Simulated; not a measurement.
# Mg3Br6, PBE: a self-consistent calculation at fixed positions

Program: an electronic-structure code (development build), plane waves with its own PAW datasets. The cell is a slab in vacuum. It was generated, and needn't be a real material.

## Input

Lengths are in Å, energies in eV and positions fractional. Keys for the starting density, mixing and convergence are left out.

```yaml
crystal:
  lattice:
    - [3.813964, 0.0, 0.0]
    - [-1.961694, -3.248151, 0.0]
    - [0.0, 0.0, 28.911263]
  atoms:
    - { symbol: Mg, position: [0.943734, 0.978355, 0.029829] }
    - { symbol: Mg, position: [0.012424, 0.963284, 0.237862] }
    - { symbol: Mg, position: [0.035332, 0.015226, 0.442202] }
    - { symbol: Br, position: [0.623456, 0.285861, 0.079228] }
    - { symbol: Br, position: [0.709738, 0.324599, 0.29053] }
    - { symbol: Br, position: [0.714499, 0.333164, 0.507803] }
    - { symbol: Br, position: [0.326448, 0.715211, 0.185382] }
    - { symbol: Br, position: [0.309675, 0.606535, 0.396849] }
    - { symbol: Br, position: [0.386575, 0.696694, 0.600209] }
kpoints:
  mp_grid: { grid: [6, 6, 1], shift: [0.5, 0.0, 0.0] }
magnetization:
  spin_polarized: false
scf:
  occupations: { method: fermi_dirac }
  lower_state_search: "off"
hamiltonian:
  pseudopotentials: { kind: paw }
  xc: pbe
basis:
  ecutwfc: 420
```

## Result

- Free energy: -22478.6662 eV per cell, -2497.6296 eV per atom (its zero depends on the PAW datasets)
- Energy extrapolated to zero smearing: -22478.5811 eV per cell
- Valence electrons: 72
- k-points at the start of the run: 18
- Spin: not polarised

Electrons near each atom are the smooth valence density's integral over a sphere (radii in Å: Mg 1.40, Br 1.40). The spheres may overlap, only waves up to 11 Å⁻¹ are summed, and the values aren't ionic charges.

| Atom | Electrons |
|---|---|
| Mg 1 | 8.83 |
| Mg 2 | 9.02 |
| Mg 3 | 8.99 |
| Br 4 | 6.16 |
| Br 5 | 6.15 |
| Br 6 | 6.02 |
| Br 7 | 6.17 |
| Br 8 | 6.22 |
| Br 9 | 5.74 |

Long-wave Fourier components of the smooth valence density, as its integral over the cell times exp(-iG·r), in electrons:

| h k l | d, Å | Re | Im |
|---|---|---|---|
| 0 0 1 | 28.911 | -9.79 | -31.4 |
| 0 0 2 | 14.456 | 10.4 | -6.47 |
| 0 0 3 | 9.637 | -1.66 | -2.64 |
| 0 0 4 | 7.228 | 12.7 | -0.52 |
| 0 0 5 | 5.782 | 11.3 | -24.2 |
| 0 0 6 | 4.819 | -12.7 | -5.25 |
| 0 0 7 | 4.130 | 1.22 | -7.30 |
| 0 0 8 | 3.614 | -2.22 | -3.71 |
| 1 -1 0 | 3.313 | 9.71 | -0.50 |
| 1 -1 1 | 3.292 | -0.55 | -7.05 |
| 1 -1 -1 | 3.292 | 6.52 | 3.70 |
| 1 0 0 | 3.265 | 12.1 | 0.91 |
| 0 1 0 | 3.248 | 13.2 | 1.26 |
| 1 0 1 | 3.244 | 1.84 | -3.46 |

This state isn't known to be the ground state.
